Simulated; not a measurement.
# Ag5Sr, PBE: a self-consistent calculation at fixed positions

Program: an electronic-structure code (development build), plane waves with its own PAW datasets. The cell is strained, with displaced atoms. It was generated, and needn't be a real material.

## Input

Lengths are in Å, energies in eV and positions fractional. Keys for the starting density, mixing and convergence are left out.

```yaml
crystal:
  lattice:
    - [2.735925, 4.799566, -0.012109]
    - [-2.703616, 4.780913, -8.6e-05]
    - [-0.009786, -0.005731, 4.549433]
  atoms:
    - { symbol: Ag, position: [0.333566, 0.336375, 0.001488] }
    - { symbol: Ag, position: [0.663312, 0.684212, 0.999525] }
    - { symbol: Ag, position: [0.489906, 0.492855, 0.494248] }
    - { symbol: Ag, position: [0.496085, 0.993183, 0.501772] }
    - { symbol: Ag, position: [0.997928, 0.496494, 0.497067] }
    - { symbol: Sr, position: [0.008494, 0.990552, 0.997492] }
kpoints:
  mp_grid: { grid: [4, 4, 4], shift: [0.0, 0.5, 0.5] }
magnetization:
  spin_polarized: false
scf:
  occupations: { method: fermi_dirac }
  lower_state_search: "off"
hamiltonian:
  pseudopotentials: { kind: paw }
  xc: pbe
basis:
  ecutwfc: 420
```

## Result

- Free energy: -41497.6609 eV per cell, -6916.2768 eV per atom (its zero depends on the PAW datasets)
- Energy extrapolated to zero smearing: -41497.6151 eV per cell
- Valence electrons: 105
- k-points at the start of the run: 32
- Spin: not polarised

Electrons near each atom are the smooth valence density's integral over a sphere (radii in Å: Ag 1.40, Sr 1.40). The spheres may overlap, only waves up to 11 Å⁻¹ are summed, and the values aren't ionic charges.

| Atom | Electrons |
|---|---|
| Ag 1 | 18.21 |
| Ag 2 | 18.20 |
| Ag 3 | 18.21 |
| Ag 4 | 18.25 |
| Ag 5 | 18.22 |
| Sr 6 | 8.05 |

Long-wave Fourier components of the smooth valence density, as its integral over the cell times exp(-iG·r), in electrons:

| h k l | d, Å | Re | Im |
|---|---|---|---|
| 1 1 0 | 4.790 | -26.0 | 1.06 |
| 1 0 0 | 4.744 | -25.3 | -1.73 |
| 0 1 0 | 4.716 | -23.7 | 0.98 |
| 0 0 1 | 4.549 | -8.96 | -0.68 |
| 1 1 -1 | 3.303 | 4.21 | 1.01 |
| 1 1 1 | 3.295 | 4.59 | 0.47 |
| 1 0 -1 | 3.292 | 4.97 | 0.40 |
| 0 1 1 | 3.279 | 5.98 | 2.44 |
| 1 0 1 | 3.275 | 4.62 | 0.81 |
| 0 1 -1 | 3.270 | 6.33 | 0.41 |
| 2 1 0 | 2.762 | 16.0 | -2.76 |
| 1 2 0 | 2.746 | 15.8 | -4.96 |
| 1 -1 0 | 2.720 | 15.6 | 1.82 |
| 2 2 0 | 2.395 | 24.9 | 5.38 |

This state isn't known to be the ground state.
